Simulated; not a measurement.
# Cu4CdHo, PBE +U: a self-consistent calculation at fixed positions

Program: an electronic-structure code (development build), plane waves with its own PAW datasets. The cell is strained, with displaced atoms. It was generated, and needn't be a real material.

## Input

Lengths are in Å, energies in eV and positions fractional. Keys for the starting density, mixing and convergence are left out.

```yaml
crystal:
  lattice:
    - [-0.065692, 3.608905, 3.704343]
    - [3.591449, -0.015242, 3.653893]
    - [3.682883, 3.649889, -0.106676]
  atoms:
    - { symbol: Cu, position: [0.399647, 0.450659, 0.342515] }
    - { symbol: Cu, position: [0.878683, 0.405865, 0.370057] }
    - { symbol: Cu, position: [0.360222, 0.338439, 0.915784] }
    - { symbol: Cu, position: [0.448715, 0.883444, 0.343492] }
    - { symbol: Cd, position: [0.069814, 0.959213, 0.048122] }
    - { symbol: Ho, position: [0.71353, 0.746464, 0.766754] }
kpoints:
  mp_grid: { grid: [4, 4, 4], shift: [0.5, 0.5, 0.0] }
magnetization:
  spin_polarized: true
scf:
  occupations: { method: fermi_dirac }
hamiltonian:
  pseudopotentials: { kind: paw }
  xc: pbe
  hubbard:
    projectors: all-electron-ortho-atomic
    sites:
      - { species: Cu, l: d, u_eff: 2.66 }
      - { species: Ho, l: f, u_eff: 2.05 }
basis:
  ecutwfc: 420
```

## Result

- Free energy: -46073.1252 eV per cell, -7678.8542 eV per atom (its zero depends on the PAW datasets)
- Energy extrapolated to zero smearing: -46073.0525 eV per cell
- Valence electrons: 117
- k-points at the start of the run: 32
- Spin: collinear
- Total spin moment of the cell: about 3.7 μB

Electrons near each atom are the smooth valence density's integral over a sphere (radii in Å: Cu 1.40, Cd 1.40, Ho 1.40). The spheres may overlap, only waves up to 11 Å⁻¹ are summed, and the values aren't ionic charges. The spin moments are the program's own, from other spheres that don't overlap.

| Atom | Electrons | Spin moment, μB |
|---|---|---|
| Cu 1 | 18.69 | 0.00 |
| Cu 2 | 18.56 | 0.00 |
| Cu 3 | 18.60 | 0.00 |
| Cu 4 | 18.68 | 0.00 |
| Cd 5 | 18.87 | 0.00 |
| Ho 6 | 18.95 | 3.62 |

Long-wave Fourier components of the smooth valence density, as its integral over the cell times exp(-iG·r), in electrons:

| h k l | d, Å | Re | Im |
|---|---|---|---|
| 0 0 1 | 4.339 | 1.95 | -19.9 |
| 1 0 0 | 4.275 | -16.7 | -7.22 |
| 0 1 0 | 4.199 | -10.6 | 3.15 |
| 1 1 1 | 4.177 | -6.69 | 0.17 |
| 1 1 0 | 3.730 | -6.81 | -8.06 |
| 0 1 1 | 3.667 | 8.66 | -0.02 |
| 1 0 1 | 3.637 | -2.98 | -12.4 |
| 1 0 -1 | 2.672 | 20.9 | -14.9 |
| 0 1 -1 | 2.623 | 21.0 | -6.64 |
| 1 1 2 | 2.591 | 20.8 | -6.22 |
| 2 1 1 | 2.584 | 16.9 | -2.30 |
| 1 -1 0 | 2.574 | 21.4 | 0.30 |
| 1 2 1 | 2.561 | 27.9 | 13.7 |
| 1 1 -1 | 2.278 | 20.1 | 31.5 |

This state isn't known to be the ground state. An open f shell has many self-consistent states, and a run often ends in a higher one.
